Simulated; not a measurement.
# Zr2Te2B2, a composed functional: a self-consistent calculation at fixed positions

Program: an electronic-structure code (development build), plane waves with its own PAW datasets. The cell is a known structure type with other elements put in, at an estimated volume. It was generated, and needn't be a real material.

## Input

Lengths are in Å, energies in eV and positions fractional. Keys for the starting density, mixing and convergence are left out.

```yaml
crystal:
  lattice:
    - [3.484443, 0.0, 0.0]
    - [0.0, 3.484443, 0.0]
    - [0.0, 0.0, 8.960374]
  atoms:
    - { symbol: Zr, position: [0.25, 0.25, 0.7238] }
    - { symbol: Zr, position: [0.75, 0.75, 0.2762] }
    - { symbol: Te, position: [0.25, 0.25, 0.1399] }
    - { symbol: Te, position: [0.75, 0.75, 0.8601] }
    - { symbol: B, position: [0.75, 0.25, 0.5] }
    - { symbol: B, position: [0.25, 0.75, 0.5] }
kpoints:
  mp_grid: { grid: [5, 5, 2], shift: [0.5, 0.5, 0.5] }
magnetization:
  spin_polarized: false
scf:
  occupations: { method: fermi_dirac }
  lower_state_search: "off"
hamiltonian:
  pseudopotentials: { kind: paw }
  xc: { exchange: { pbe: 0.71, rpbe: 0.29 }, correlation: lda }
basis:
  ecutwfc: 420
```

## Result

- Free energy: -22863.2723 eV per cell, -3810.5454 eV per atom (its zero depends on the PAW datasets)
- Energy extrapolated to zero smearing: -22863.2125 eV per cell
- Valence electrons: 62
- k-points at the start of the run: 6
- Spin: not polarised

Electrons near each atom are the smooth valence density's integral over a sphere (radii in Å: Zr 1.40, Te 1.40, B 1.15). The spheres may overlap, only waves up to 11 Å⁻¹ are summed, and the values aren't ionic charges.

| Atom | Electrons |
|---|---|
| Zr 1 | 10.24 |
| Zr 2 | 10.24 |
| Te 3 | 14.52 |
| Te 4 | 14.52 |
| B 5 | 2.40 |
| B 6 | 2.40 |

Long-wave Fourier components of the smooth valence density, as its integral over the cell times exp(-iG·r), in electrons:

| h k l | d, Å | Re | Im |
|---|---|---|---|
| 0 0 1 | 8.960 | 9.86 | 0.00 |
| 0 0 2 | 4.480 | -16.4 | 0.00 |
| 0 1 1 | 3.248 | -2.81 | 0.00 |
| 0 1 -1 | 3.248 | 2.81 | 0.00 |
| 1 0 1 | 3.248 | -2.81 | 0.00 |
| 1 0 -1 | 3.248 | 2.81 | 0.00 |
| 0 0 3 | 2.987 | -13.4 | 0.00 |
| 0 1 2 | 2.751 | -20.6 | 0.00 |
| 0 1 -2 | 2.751 | 20.6 | 0.00 |
| 1 0 2 | 2.751 | -20.6 | 0.00 |
| 1 0 -2 | 2.751 | 20.6 | 0.00 |
| 1 1 0 | 2.464 | -22.7 | 0.00 |
| 1 -1 0 | 2.464 | 22.7 | 0.00 |
| 1 1 1 | 2.376 | -9.76 | 0.00 |

This state isn't known to be the ground state.
